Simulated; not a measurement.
# Mg2Na2Au2, r2SCAN: a self-consistent calculation at fixed positions

Program: an electronic-structure code (development build), plane waves with its own PAW datasets. The cell is a known structure type with other elements put in, at an estimated volume. It was generated, and needn't be a real material.

## Input

Lengths are in Å, energies in eV and positions fractional. Keys for the starting density, mixing and convergence are left out.

```yaml
crystal:
  lattice:
    - [4.36762, 0.0, 0.0]
    - [0.0, 4.36762, 0.0]
    - [0.0, 0.0, 7.05022]
  atoms:
    - { symbol: Mg, position: [0.0, 0.0, 0.0] }
    - { symbol: Mg, position: [0.5, 0.5, 0.0] }
    - { symbol: Na, position: [0.5, 0.0, 0.6539] }
    - { symbol: Na, position: [0.0, 0.5, 0.3461] }
    - { symbol: Au, position: [0.5, 0.0, 0.2234] }
    - { symbol: Au, position: [0.0, 0.5, 0.7766] }
kpoints:
  mp_grid: { grid: [4, 4, 3], shift: [0.5, 0.5, 0.0] }
magnetization:
  spin_polarized: false
scf:
  occupations: { method: fermi_dirac }
  lower_state_search: "off"
hamiltonian:
  pseudopotentials: { kind: paw }
  xc: r2scan
basis:
  ecutwfc: 500
```

## Result

- Free energy: -33159.1877 eV per cell, -5526.5313 eV per atom (its zero depends on the PAW datasets)
- Energy extrapolated to zero smearing: -33159.1731 eV per cell
- Valence electrons: 76
- k-points at the start of the run: 6
- Spin: not polarised

Electrons near each atom are the smooth valence density's integral over a sphere (radii in Å: Mg 1.40, Na 1.40, Au 1.40). The spheres may overlap, only waves up to 11 Å⁻¹ are summed, and the values aren't ionic charges.

| Atom | Electrons |
|---|---|
| Mg 1 | 9.10 |
| Mg 2 | 9.10 |
| Na 3 | 8.28 |
| Na 4 | 8.28 |
| Au 5 | 17.93 |
| Au 6 | 17.93 |

Long-wave Fourier components of the smooth valence density, as its integral over the cell times exp(-iG·r), in electrons:

| h k l | d, Å | Re | Im |
|---|---|---|---|
| 0 0 1 | 7.050 | 14.6 | 0.00 |
| 0 1 1 | 3.713 | 0.00 | -15.3 |
| 0 1 -1 | 3.713 | 0.00 | 15.3 |
| 1 0 1 | 3.713 | 0.00 | 15.3 |
| 1 0 -1 | 3.713 | 0.00 | -15.3 |
| 0 0 2 | 3.525 | -15.0 | 0.00 |
| 1 1 0 | 3.088 | -23.1 | 0.00 |
| 1 -1 0 | 3.088 | -23.1 | 0.00 |
| 1 1 1 | 2.829 | 17.4 | 0.00 |
| 1 1 -1 | 2.829 | 17.4 | 0.00 |
| 1 -1 1 | 2.829 | 17.4 | 0.00 |
| 1 -1 -1 | 2.829 | 17.4 | 0.00 |
| 0 1 2 | 2.743 | 0.00 | -19.1 |
| 0 1 -2 | 2.743 | 0.00 | 19.1 |

This state isn't known to be the ground state.
